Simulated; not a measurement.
# N12, a composed functional: a self-consistent calculation at fixed positions

Program: an electronic-structure code (development build), plane waves with its own PAW datasets. The cell is a slab in vacuum. It was generated, and needn't be a real material.

## Input

Lengths are in Å, energies in eV and positions fractional. Keys for the starting density, mixing and convergence are left out.

```yaml
crystal:
  lattice:
    - [2.456572, 0.0, 0.0]
    - [-0.037372, -3.870132, 0.0]
    - [0.0, 0.0, 24.422296]
  atoms:
    - { symbol: "N", position: [0.939758, 0.269351, 0.060854] }
    - { symbol: "N", position: [0.466846, 0.26024, 0.145464] }
    - { symbol: "N", position: [0.041644, 0.247806, 0.235406] }
    - { symbol: "N", position: [0.487398, 0.26475, 0.318944] }
    - { symbol: "N", position: [0.021171, 0.267587, 0.406213] }
    - { symbol: "N", position: [0.525633, 0.277196, 0.496701] }
    - { symbol: "N", position: [0.527106, 0.744411, 0.028171] }
    - { symbol: "N", position: [0.036095, 0.722282, 0.111806] }
    - { symbol: "N", position: [0.507943, 0.748229, 0.205301] }
    - { symbol: "N", position: [0.020762, 0.768827, 0.292536] }
    - { symbol: "N", position: [0.48911, 0.774246, 0.380876] }
    - { symbol: "N", position: [0.077899, 0.786674, 0.466788] }
kpoints:
  mp_grid: { grid: [7, 5, 1], shift: [0.0, 0.5, 0.0] }
magnetization:
  spin_polarized: false
scf:
  occupations: { method: fermi_dirac }
  lower_state_search: "off"
hamiltonian:
  pseudopotentials: { kind: paw }
  xc: { exchange: r2scan, correlation: pbesol }
basis:
  ecutwfc: 500
```

## Result

- Free energy: -4566.4773 eV per cell, -380.5398 eV per atom (its zero depends on the PAW datasets)
- Energy extrapolated to zero smearing: -4566.3239 eV per cell
- Valence electrons: 60
- k-points at the start of the run: 18
- Spin: not polarised

Electrons near each atom are the smooth valence density's integral over a sphere (radii in Å: N 1.02). The spheres may overlap, only waves up to 11 Å⁻¹ are summed, and the values aren't ionic charges.

| Atom | Electrons |
|---|---|
| N 1 | 4.06 |
| N 2 | 4.07 |
| N 3 | 4.07 |
| N 4 | 4.07 |
| N 5 | 4.06 |
| N 6 | 4.03 |
| N 7 | 4.04 |
| N 8 | 4.07 |
| N 9 | 4.06 |
| N 10 | 4.07 |
| N 11 | 4.07 |
| N 12 | 4.04 |

Long-wave Fourier components of the smooth valence density, as its integral over the cell times exp(-iG·r), in electrons:

| h k l | d, Å | Re | Im |
|---|---|---|---|
| 0 0 1 | 24.422 | -2.83 | -36.1 |
| 0 0 2 | 12.211 | 2.93 | -0.34 |
| 0 0 3 | 8.141 | -2.26 | -11.6 |
| 0 0 4 | 6.106 | 2.86 | -1.81 |
| 0 0 5 | 4.885 | -3.46 | -7.01 |
| 0 0 6 | 4.070 | 1.40 | -1.22 |
| 0 1 0 | 3.870 | -0.99 | -0.10 |
| 0 1 1 | 3.822 | -1.51 | 2.88 |
| 0 1 -1 | 3.822 | -1.32 | 2.18 |
| 0 1 2 | 3.689 | -1.18 | 2.20 |
| 0 1 -2 | 3.689 | -0.06 | -1.07 |
| 0 1 3 | 3.495 | 1.25 | 3.49 |
| 0 1 -3 | 3.495 | -0.40 | 1.90 |
| 0 0 7 | 3.489 | -3.04 | -2.97 |

This state isn't known to be the ground state.
